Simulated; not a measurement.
# CdRb2Se2O6, r2SCAN with spin-orbit coupling: a self-consistent calculation at fixed positions

Program: an electronic-structure code (development build), plane waves with its own PAW datasets. The cell matches entry 1560328 of the Crystallography Open Database, at 0.986 times its volume per atom.

## Input

Lengths are in Å, energies in eV and positions fractional. Keys for the starting density, mixing and convergence are left out.

```yaml
crystal:
  lattice:
    - [5.724062, 0.0, 0.0]
    - [-2.862031, 4.957187, 0.0]
    - [-2.862031, 1.652396, 6.526255]
  atoms:
    - { symbol: Cd, position: [0.0, 0.0, 0.0] }
    - { symbol: Rb, position: [0.8038, 0.1962, 0.4113] }
    - { symbol: Rb, position: [0.1962, 0.8038, 0.5887] }
    - { symbol: Se, position: [0.62695, 0.37305, 0.88075] }
    - { symbol: Se, position: [0.37305, 0.62695, 0.11925] }
    - { symbol: O, position: [0.74441, 0.25559, 0.77203] }
    - { symbol: O, position: [0.74441, 0.71679, 0.77203] }
    - { symbol: O, position: [0.28321, 0.25559, 0.77203] }
    - { symbol: O, position: [0.25559, 0.74441, 0.22797] }
    - { symbol: O, position: [0.71679, 0.74441, 0.22797] }
    - { symbol: O, position: [0.25559, 0.28321, 0.22797] }
kpoints:
  mp_grid: { grid: [4, 4, 3], shift: [0.5, 0.5, 0.5] }
magnetization:
  noncollinear: true
  spin_orbit: true
scf:
  occupations: { method: fermi_dirac }
hamiltonian:
  pseudopotentials: { kind: paw_fr }
  xc: r2scan
basis:
  ecutwfc: 500
```

## Result

- Free energy: -29168.8955 eV per cell, -2651.7178 eV per atom (its zero depends on the PAW datasets)
- Energy extrapolated to zero smearing: -29168.8955 eV per cell
- Valence electrons: 106
- k-points at the start of the run: 16
- Spin: spinor wavefunctions, with every site's spin moment under 0.01 μB

Electrons near each atom are the smooth valence density's integral over a sphere (radii in Å: Cd 1.40, Rb 1.40, Se 1.40, O 0.95). The spheres may overlap, only waves up to 11 Å⁻¹ are summed, and the values aren't ionic charges.

| Atom | Electrons |
|---|---|
| Cd 1 | 18.62 |
| Rb 2 | 7.47 |
| Rb 3 | 7.47 |
| Se 4 | 17.07 |
| Se 5 | 17.07 |
| O 6 | 5.79 |
| O 7 | 5.79 |
| O 8 | 5.79 |
| O 9 | 5.79 |
| O 10 | 5.79 |
| O 11 | 5.79 |

Long-wave Fourier components of the smooth valence density, as its integral over the cell times exp(-iG·r), in electrons:

| h k l | d, Å | Re | Im |
|---|---|---|---|
| 0 0 1 | 6.526 | 31.2 | 0.00 |
| 1 0 0 | 4.806 | -0.52 | 0.00 |
| 0 1 0 | 4.806 | -0.52 | 0.00 |
| 1 -1 -1 | 4.806 | -0.54 | 0.00 |
| 1 0 -1 | 4.423 | 16.6 | 0.00 |
| 0 1 1 | 4.423 | 16.6 | 0.00 |
| 1 -1 0 | 4.423 | 16.5 | 0.00 |
| 0 1 -1 | 3.483 | -16.4 | 0.00 |
| 1 0 1 | 3.483 | -16.4 | 0.00 |
| 1 -1 -2 | 3.483 | -16.4 | 0.00 |
| 0 0 2 | 3.263 | -7.28 | 0.00 |
| 1 0 -2 | 3.073 | 41.2 | 0.00 |
| 0 1 2 | 3.073 | 41.2 | 0.00 |
| 1 -1 1 | 3.073 | 41.2 | 0.00 |

This state isn't known to be the ground state.
